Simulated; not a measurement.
# Pb4O4H4I4, a composed functional: a self-consistent calculation at fixed positions

Program: an electronic-structure code (development build), plane waves with its own PAW datasets. The cell is strained, with displaced atoms. It was generated, and needn't be a real material.

## Input

Lengths are in Å, energies in eV and positions fractional. Keys for the starting density, mixing and convergence are left out.

```yaml
crystal:
  lattice:
    - [7.852026, -0.024041, 0.008366]
    - [-0.012938, 4.056947, 0.111824]
    - [0.011197, 0.278116, 10.344251]
  atoms:
    - { symbol: Pb, position: [0.822562, 0.249701, 0.580258] }
    - { symbol: Pb, position: [0.681127, 0.759394, 0.078825] }
    - { symbol: Pb, position: [0.318987, 0.24233, 0.916384] }
    - { symbol: Pb, position: [0.182393, 0.754799, 0.418577] }
    - { symbol: O, position: [0.882669, 0.753474, 0.475237] }
    - { symbol: O, position: [0.619295, 0.250068, 0.97548] }
    - { symbol: O, position: [0.380575, 0.751693, 0.025468] }
    - { symbol: O, position: [0.120395, 0.24058, 0.5271] }
    - { symbol: H, position: [0.763705, 0.752987, 0.410567] }
    - { symbol: H, position: [0.742734, 0.250599, 0.911209] }
    - { symbol: H, position: [0.256849, 0.75742, 0.091651] }
    - { symbol: H, position: [0.237406, 0.245024, 0.587118] }
    - { symbol: I, position: [0.548216, 0.25272, 0.320896] }
    - { symbol: I, position: [0.947949, 0.745622, 0.821035] }
    - { symbol: I, position: [0.045491, 0.247372, 0.180026] }
    - { symbol: I, position: [0.452446, 0.75086, 0.67855] }
kpoints:
  mp_grid: { grid: [3, 5, 2], shift: [0.0, 0.0, 0.0] }
magnetization:
  spin_polarized: false
scf:
  occupations: { method: fermi_dirac, width: 0.0794 }
  lower_state_search: "off"
hamiltonian:
  pseudopotentials: { kind: paw }
  xc: { exchange: rpbe, correlation: lda }
basis:
  ecutwfc: 420
```

## Result

- Free energy: -80782.5410 eV per cell, -5048.9088 eV per atom (its zero depends on the PAW datasets)
- Energy extrapolated to zero smearing: -80782.5410 eV per cell
- Valence electrons: 152
- k-points at the start of the run: 16
- Spin: not polarised

Electrons near each atom are the smooth valence density's integral over a sphere (radii in Å: Pb 1.40, O 0.95, H 0.66, I 1.40). The spheres may overlap, only waves up to 11 Å⁻¹ are summed, and the values aren't ionic charges.

| Atom | Electrons |
|---|---|
| Pb 1 | 11.90 |
| Pb 2 | 11.91 |
| Pb 3 | 11.89 |
| Pb 4 | 11.89 |
| O 5 | 5.74 |
| O 6 | 5.72 |
| O 7 | 5.71 |
| O 8 | 5.76 |
| H 9 | 0.72 |
| H 10 | 0.69 |
| H 11 | 0.67 |
| H 12 | 0.77 |
| I 13 | 15.19 |
| I 14 | 15.20 |
| I 15 | 15.19 |
| I 16 | 15.20 |

Long-wave Fourier components of the smooth valence density, as its integral over the cell times exp(-iG·r), in electrons:

| h k l | d, Å | Re | Im |
|---|---|---|---|
| 0 0 1 | 10.333 | -0.15 | 0.21 |
| 1 0 0 | 7.852 | 0.18 | 0.43 |
| 1 0 1 | 6.259 | -9.36 | 0.47 |
| 1 0 -1 | 6.244 | -9.25 | 0.74 |
| 0 0 2 | 5.166 | 9.54 | 0.25 |
| 1 0 2 | 4.321 | 11.6 | -0.19 |
| 1 0 -2 | 4.311 | -11.5 | 0.48 |
| 0 1 0 | 4.052 | 1.55 | 0.00 |
| 2 0 0 | 3.926 | 15.4 | 1.11 |
| 0 1 1 | 3.844 | -21.3 | -0.20 |
| 0 1 -1 | 3.705 | 21.2 | 0.55 |
| 2 0 1 | 3.673 | -34.8 | -0.46 |
| 2 0 -1 | 3.667 | 34.0 | 0.39 |
| 1 -1 0 | 3.610 | 0.15 | -0.25 |

This state isn't known to be the ground state.
